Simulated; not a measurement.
# Cr2O8V2, PBE +U: a self-consistent calculation at fixed positions

Program: an electronic-structure code (development build), plane waves with its own PAW datasets. The cell matches entry 1537316 of the Crystallography Open Database, at 0.977 times its volume per atom.

## Input

Lengths are in Å, energies in eV and positions fractional. Keys for the starting density, mixing and convergence are left out.

```yaml
crystal:
  lattice:
    - [2.76256955, 4.07240856, 0.0]
    - [2.76256955, -4.07240856, 0.0]
    - [0.0, 0.0, -5.93099073]
  atoms:
    - { symbol: Cr, position: [0.0, 0.0, 0.0], spin: 3.0 }
    - { symbol: Cr, position: [0.0, 0.0, 0.5], spin: -3.0 }
    - { symbol: O, position: [0.241, 0.759, 0.974] }
    - { symbol: O, position: [0.759, 0.241, 0.474] }
    - { symbol: O, position: [0.759, 0.241, 0.026] }
    - { symbol: O, position: [0.241, 0.759, 0.526] }
    - { symbol: O, position: [0.726, 0.776, 0.75] }
    - { symbol: O, position: [0.274, 0.224, 0.25] }
    - { symbol: O, position: [0.776, 0.726, 0.25] }
    - { symbol: O, position: [0.224, 0.274, 0.75] }
    - { symbol: V, position: [0.355, 0.645, 0.75], spin: 2.0 }
    - { symbol: V, position: [0.645, 0.355, 0.25], spin: -2.0 }
kpoints:
  mp_grid: { grid: [4, 4, 3], shift: [0.5, 0.5, 0.0] }
magnetization:
  spin_polarized: true
scf:
  occupations: { method: fermi_dirac }
hamiltonian:
  pseudopotentials: { kind: paw }
  xc: pbe
  hubbard:
    projectors: atomic
    sites:
      - { species: Cr, l: d, u_eff: 2.2 }
      - { species: V, l: d, u_eff: 2.16 }
basis:
  ecutwfc: 420
```

## Result

- Free energy: -17116.7510 eV per cell, -1426.3959 eV per atom (its zero depends on the PAW datasets)
- Energy extrapolated to zero smearing: -17116.7510 eV per cell
- Valence electrons: 102
- k-points at the start of the run: 16
- Spin: collinear
- Total spin moment of the cell: about 0.0 μB

Electrons near each atom are the smooth valence density's integral over a sphere (radii in Å: Cr 1.40, O 0.95, V 1.40). The spheres may overlap, only waves up to 11 Å⁻¹ are summed, and the values aren't ionic charges. The spin moments are the program's own, from other spheres that don't overlap.

| Atom | Electrons | Spin moment, μB |
|---|---|---|
| Cr 1 | 13.81 | 2.40 |
| Cr 2 | 13.81 | -2.40 |
| O 3 | 5.80 | -0.03 |
| O 4 | 5.80 | 0.03 |
| O 5 | 5.80 | -0.03 |
| O 6 | 5.80 | 0.03 |
| O 7 | 5.81 | 0.00 |
| O 8 | 5.81 | 0.00 |
| O 9 | 5.81 | 0.00 |
| O 10 | 5.81 | 0.00 |
| V 11 | 15.64 | 0.00 |
| V 12 | 15.64 | 0.00 |

Long-wave Fourier components of the smooth valence density, as its integral over the cell times exp(-iG·r), in electrons:

| h k l | d, Å | Re | Im |
|---|---|---|---|
| 0 1 0 | 4.572 | 11.4 | 0.00 |
| 1 0 0 | 4.572 | 11.4 | 0.00 |
| 1 -1 0 | 4.072 | 15.7 | 0.00 |
| 0 1 1 | 3.621 | -17.7 | 0.00 |
| 0 1 -1 | 3.621 | 17.7 | 0.00 |
| 1 0 1 | 3.621 | 17.7 | 0.00 |
| 1 0 -1 | 3.621 | -17.7 | 0.00 |
| 1 -1 1 | 3.357 | -22.5 | 0.00 |
| 1 -1 -1 | 3.357 | 22.5 | 0.00 |
| 0 0 2 | 2.966 | 0.98 | 0.00 |
| 1 1 0 | 2.763 | 32.8 | 0.00 |
| 0 1 2 | 2.488 | 25.7 | 0.00 |
| 0 1 -2 | 2.488 | 25.7 | 0.00 |
| 1 0 2 | 2.488 | 25.7 | 0.00 |

This state isn't known to be the ground state.
